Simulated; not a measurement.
# SbMo, PBE: a self-consistent calculation at fixed positions

Program: an electronic-structure code (development build), plane waves with its own PAW datasets. The cell is a known structure type with other elements put in, then strained and with its atoms displaced. It was generated, and needn't be a real material.

## Input

Lengths are in Å, energies in eV and positions fractional. Keys for the starting density, mixing and convergence are left out.

```yaml
crystal:
  lattice:
    - [-0.059757, 2.843459, 2.854631]
    - [2.956691, -0.063307, 2.858181]
    - [2.831048, 2.721366, 0.062336]
  atoms:
    - { symbol: Sb, position: [0.0331, 0.010891, 0.885254] }
    - { symbol: Mo, position: [0.44906, 0.495429, 0.527584] }
kpoints:
  mp_grid: { grid: [5, 5, 6], shift: [0.0, 0.5, 0.5] }
magnetization:
  spin_polarized: false
scf:
  occupations: { method: fermi_dirac }
  lower_state_search: "off"
hamiltonian:
  pseudopotentials: { kind: paw }
  xc: pbe
basis:
  ecutwfc: 420
```

## Result

- Free energy: -11438.4963 eV per cell, -5719.2482 eV per atom (its zero depends on the PAW datasets)
- Energy extrapolated to zero smearing: -11438.4403 eV per cell
- Valence electrons: 29
- k-points at the start of the run: 75
- Spin: not polarised

Electrons near each atom are the smooth valence density's integral over a sphere (radii in Å: Sb 1.40, Mo 1.40). The spheres may overlap, only waves up to 11 Å⁻¹ are summed, and the values aren't ionic charges.

| Atom | Electrons |
|---|---|
| Sb 1 | 13.33 |
| Mo 2 | 12.57 |

Long-wave Fourier components of the smooth valence density, as its integral over the cell times exp(-iG·r), in electrons:

| h k l | d, Å | Re | Im |
|---|---|---|---|
| 0 1 0 | 3.364 | 1.09 | -0.92 |
| 1 0 0 | 3.362 | 1.34 | -4.78 |
| 1 1 1 | 3.270 | 0.32 | 2.65 |
| 0 0 1 | 3.175 | -1.10 | 7.67 |
| 0 1 1 | 2.918 | 14.2 | 4.14 |
| 1 1 0 | 2.824 | 14.8 | 0.20 |
| 1 0 1 | 2.809 | 14.3 | 5.14 |
| 1 -1 0 | 2.093 | 10.6 | 0.49 |
| 1 2 1 | 2.054 | 10.0 | 3.13 |
| 2 1 1 | 2.014 | 9.62 | 3.48 |
| 1 0 -1 | 2.006 | 7.44 | -2.60 |
| 0 1 -1 | 1.970 | 8.26 | -3.23 |
| 1 1 2 | 1.961 | 6.53 | 5.27 |
| 0 2 1 | 1.789 | 0.77 | 3.04 |

This state isn't known to be the ground state.
